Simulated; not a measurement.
# W2Tl2O8, a composed functional: a self-consistent calculation at fixed positions

Program: an electronic-structure code (development build), plane waves with its own PAW datasets. The cell is a known structure type with other elements put in, at an estimated volume. It was generated, and needn't be a real material.

## Input

Lengths are in Å, energies in eV and positions fractional. Keys for the starting density, mixing and convergence are left out.

```yaml
crystal:
  lattice:
    - [0.0, 6.17131785, 0.0]
    - [5.84426968, -3.08565842, 0.0]
    - [2.08235728, 0.0, -4.85804049]
  atoms:
    - { symbol: W, position: [0.1868, 0.0, 0.75] }
    - { symbol: W, position: [0.8132, 0.0, 0.25] }
    - { symbol: Tl, position: [0.5, 0.5, 0.0] }
    - { symbol: Tl, position: [0.0, 0.5, 0.5] }
    - { symbol: O, position: [0.1884, 0.1932, 0.9709] }
    - { symbol: O, position: [0.9952, 0.8068, 0.5291] }
    - { symbol: O, position: [0.8116, 0.8068, 0.0291] }
    - { symbol: O, position: [0.0048, 0.1932, 0.4709] }
    - { symbol: O, position: [0.4811, 0.2302, 0.5277] }
    - { symbol: O, position: [0.2509, 0.7698, 0.9723] }
    - { symbol: O, position: [0.5189, 0.7698, 0.4723] }
    - { symbol: O, position: [0.7491, 0.2302, 0.0277] }
kpoints:
  mp_grid: { grid: [4, 4, 4], shift: [0.0, 0.0, 0.5] }
magnetization:
  spin_polarized: false
scf:
  occupations: { method: fermi_dirac, width: 0.0796 }
  lower_state_search: "off"
hamiltonian:
  pseudopotentials: { kind: paw }
  xc: { exchange: r2scan, correlation: pbe }
basis:
  ecutwfc: 500
```

## Result

- Free energy: -48252.3383 eV per cell, -4021.0282 eV per atom (its zero depends on the PAW datasets)
- Energy extrapolated to zero smearing: -48252.3097 eV per cell
- Valence electrons: 102
- k-points at the start of the run: 20
- Spin: not polarised

Electrons near each atom are the smooth valence density's integral over a sphere (radii in Å: W 1.40, Tl 1.40, O 0.95). The spheres may overlap, only waves up to 11 Å⁻¹ are summed, and the values aren't ionic charges.

| Atom | Electrons |
|---|---|
| W 1 | 13.27 |
| W 2 | 13.27 |
| Tl 3 | 11.24 |
| Tl 4 | 11.24 |
| O 5 | 5.75 |
| O 6 | 5.75 |
| O 7 | 5.75 |
| O 8 | 5.75 |
| O 9 | 5.74 |
| O 10 | 5.74 |
| O 11 | 5.74 |
| O 12 | 5.74 |

Long-wave Fourier components of the smooth valence density, as its integral over the cell times exp(-iG·r), in electrons:

| h k l | d, Å | Re | Im |
|---|---|---|---|
| 0 1 0 | 5.372 | 11.7 | 0.00 |
| 1 0 0 | 5.351 | 12.5 | 0.00 |
| 1 -1 0 | 5.351 | 12.5 | 0.00 |
| 1 0 1 | 4.010 | 6.76 | 0.00 |
| 1 -1 -1 | 4.010 | -6.76 | 0.00 |
| 1 0 -1 | 3.290 | -29.3 | 0.00 |
| 1 -1 1 | 3.290 | 29.3 | 0.00 |
| 1 1 1 | 3.142 | 28.0 | 0.00 |
| 1 -2 -1 | 3.142 | -28.0 | 0.00 |
| 1 1 0 | 3.097 | 8.62 | 0.00 |
| 1 -2 0 | 3.097 | 8.62 | 0.00 |
| 2 -1 0 | 3.086 | -19.2 | 0.00 |
| 0 2 0 | 2.686 | -3.87 | 0.00 |
| 2 0 0 | 2.676 | 5.56 | 0.00 |

This state isn't known to be the ground state.
